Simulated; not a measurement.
# Ti2O2, r2SCAN +U: a self-consistent calculation at fixed positions

Program: an electronic-structure code (development build), plane waves with its own PAW datasets. The cell is a known structure type with other elements put in, at an estimated volume. It was generated, and needn't be a real material.

## Input

Lengths are in Å, energies in eV and positions fractional. Keys for the starting density, mixing and convergence are left out.

```yaml
crystal:
  lattice:
    - [4.52975461, 2.26487731, 2.26487731]
    - [2.26487731, 4.52975461, 2.26487731]
    - [2.26487731, 2.26487731, 4.52975461]
  atoms:
    - { symbol: Ti, position: [0.0, 0.0, 0.0], spin: 2.0 }
    - { symbol: Ti, position: [0.5, 0.5, 0.5], spin: -2.0 }
    - { symbol: O, position: [0.25, 0.25, 0.25] }
    - { symbol: O, position: [0.75, 0.75, 0.75] }
kpoints:
  mp_grid: { grid: [7, 7, 7], shift: [0.0, 0.0, 0.0] }
magnetization:
  spin_polarized: true
scf:
  occupations: { method: gaussian, width: 0.0528 }
hamiltonian:
  pseudopotentials: { kind: paw }
  xc: r2scan
  hubbard:
    projectors: all-electron-ortho-atomic
    sites: [{ species: Ti, l: d, u_eff: 3.98 }]
basis:
  ecutwfc: 500
```

## Result

- Free energy: -6146.7283 eV per cell, -1536.6821 eV per atom (its zero depends on the PAW datasets)
- Energy extrapolated to zero smearing: -6146.7283 eV per cell
- Valence electrons: 36
- k-points at the start of the run: 172 (the crystal's symmetry wasn't imposed)
- Spin: collinear
- Total spin moment of the cell: about 0.0 μB

Electrons near each atom are the smooth valence density's integral over a sphere (radii in Å: Ti 1.40, O 0.95). The spheres may overlap, only waves up to 11 Å⁻¹ are summed, and the values aren't ionic charges. The spin moments are the program's own, from other spheres that don't overlap.

| Atom | Electrons | Spin moment, μB |
|---|---|---|
| Ti 1 | 10.90 | 1.44 |
| Ti 2 | 10.90 | -1.44 |
| O 3 | 5.77 | 0.00 |
| O 4 | 5.77 | 0.00 |

Long-wave Fourier components of the smooth valence density, as its integral over the cell times exp(-iG·r), in electrons:

| h k l | d, Å | Re | Im |
|---|---|---|---|
| 2 2 2 | 2.615 | 4.89 | 0.00 |
| 0 1 1 | 2.615 | 4.89 | 0.00 |
| 1 1 0 | 2.615 | 5.04 | 0.00 |
| 1 0 1 | 2.615 | 4.89 | 0.00 |
| 1 1 2 | 2.265 | 18.6 | 0.00 |
| 1 2 1 | 2.265 | 18.6 | 0.00 |
| 2 1 1 | 2.265 | 18.6 | 0.00 |
| 2 3 3 | 1.601 | 10.9 | 0.00 |
| 3 2 3 | 1.601 | 10.9 | 0.00 |
| 3 3 2 | 1.601 | 11.3 | 0.00 |
| 0 1 -1 | 1.601 | 11.3 | 0.00 |
| 1 0 -1 | 1.601 | 11.3 | 0.00 |
| 1 -1 0 | 1.601 | 10.9 | 0.00 |
| 3 4 3 | 1.366 | 2.13 | 0.00 |

This state isn't known to be the ground state.
